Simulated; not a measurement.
# Se6Gd2Ba2Au2, PBE: a self-consistent calculation at fixed positions

Program: an electronic-structure code (development build), plane waves with its own PAW datasets. The cell is a slab in vacuum. It was generated, and needn't be a real material.

## Input

Lengths are in Å, energies in eV and positions fractional. Keys for the starting density, mixing and convergence are left out.

```yaml
crystal:
  lattice:
    - [7.284603, 0.0, 0.0]
    - [1.062809, -3.95238, 0.0]
    - [0.0, 0.0, 22.043707]
  atoms:
    - { symbol: Se, position: [0.259476, 0.335027, 0.289171] }
    - { symbol: Se, position: [0.731655, 0.6489, 0.054483] }
    - { symbol: Se, position: [0.684906, 0.648487, 0.341932] }
    - { symbol: Se, position: [0.270294, 0.381012, 0.100183] }
    - { symbol: Gd, position: [0.962438, 0.992886, 0.303332] }
    - { symbol: Gd, position: [0.996476, 0.994794, 0.081455] }
    - { symbol: Ba, position: [0.483992, 0.74274, 0.193582] }
    - { symbol: Ba, position: [0.460342, 0.25321, 0.431744] }
    - { symbol: Se, position: [0.830981, 0.051721, 0.194765] }
    - { symbol: Se, position: [0.118179, 0.927796, 0.439497] }
    - { symbol: Au, position: [0.054164, 0.485559, 0.199404] }
    - { symbol: Au, position: [0.905092, 0.528498, 0.438847] }
kpoints:
  mp_grid: { grid: [3, 5, 1], shift: [0.0, 0.5, 0.0] }
magnetization:
  spin_polarized: false
scf:
  occupations: { method: fermi_dirac }
  lower_state_search: "off"
hamiltonian:
  pseudopotentials: { kind: paw }
  xc: pbe
basis:
  ecutwfc: 420
```

## Result

- Free energy: -89677.1369 eV per cell, -7473.0947 eV per atom (its zero depends on the PAW datasets)
- Energy extrapolated to zero smearing: -89676.2761 eV per cell
- Valence electrons: 190
- k-points at the start of the run: 8
- Spin: not polarised

Electrons near each atom are the smooth valence density's integral over a sphere (radii in Å: Se 1.40, Gd 1.40, Ba 1.40, Au 1.40). The spheres may overlap, only waves up to 11 Å⁻¹ are summed, and the values aren't ionic charges.

| Atom | Electrons |
|---|---|
| Se 1 | 15.15 |
| Se 2 | 14.94 |
| Se 3 | 15.07 |
| Se 4 | 15.07 |
| Gd 5 | 15.93 |
| Gd 6 | 15.87 |
| Ba 7 | 7.40 |
| Ba 8 | 7.37 |
| Se 9 | 15.35 |
| Se 10 | 15.12 |
| Au 11 | 18.04 |
| Au 12 | 17.85 |

Long-wave Fourier components of the smooth valence density, as its integral over the cell times exp(-iG·r), in electrons:

| h k l | d, Å | Re | Im |
|---|---|---|---|
| 0 0 1 | 22.044 | -1.41 | -128 |
| 0 0 2 | 11.022 | -10.9 | -3.39 |
| 0 0 3 | 7.348 | -7.52 | -41.5 |
| 1 0 0 | 7.035 | 54.3 | 7.12 |
| 1 0 1 | 6.702 | -0.89 | -33.9 |
| 1 0 -1 | 6.702 | -5.00 | 37.6 |
| 1 0 2 | 5.930 | -7.84 | 1.17 |
| 1 0 -2 | 5.930 | 4.00 | 9.66 |
| 0 0 4 | 5.511 | -5.24 | 1.40 |
| 1 0 3 | 5.081 | -9.44 | 3.01 |
| 1 0 -3 | 5.081 | -19.4 | 22.6 |
| 0 0 5 | 4.409 | -9.63 | -38.5 |
| 1 0 4 | 4.338 | 9.59 | 11.9 |
| 1 0 -4 | 4.338 | 4.75 | -14.0 |

This state isn't known to be the ground state.
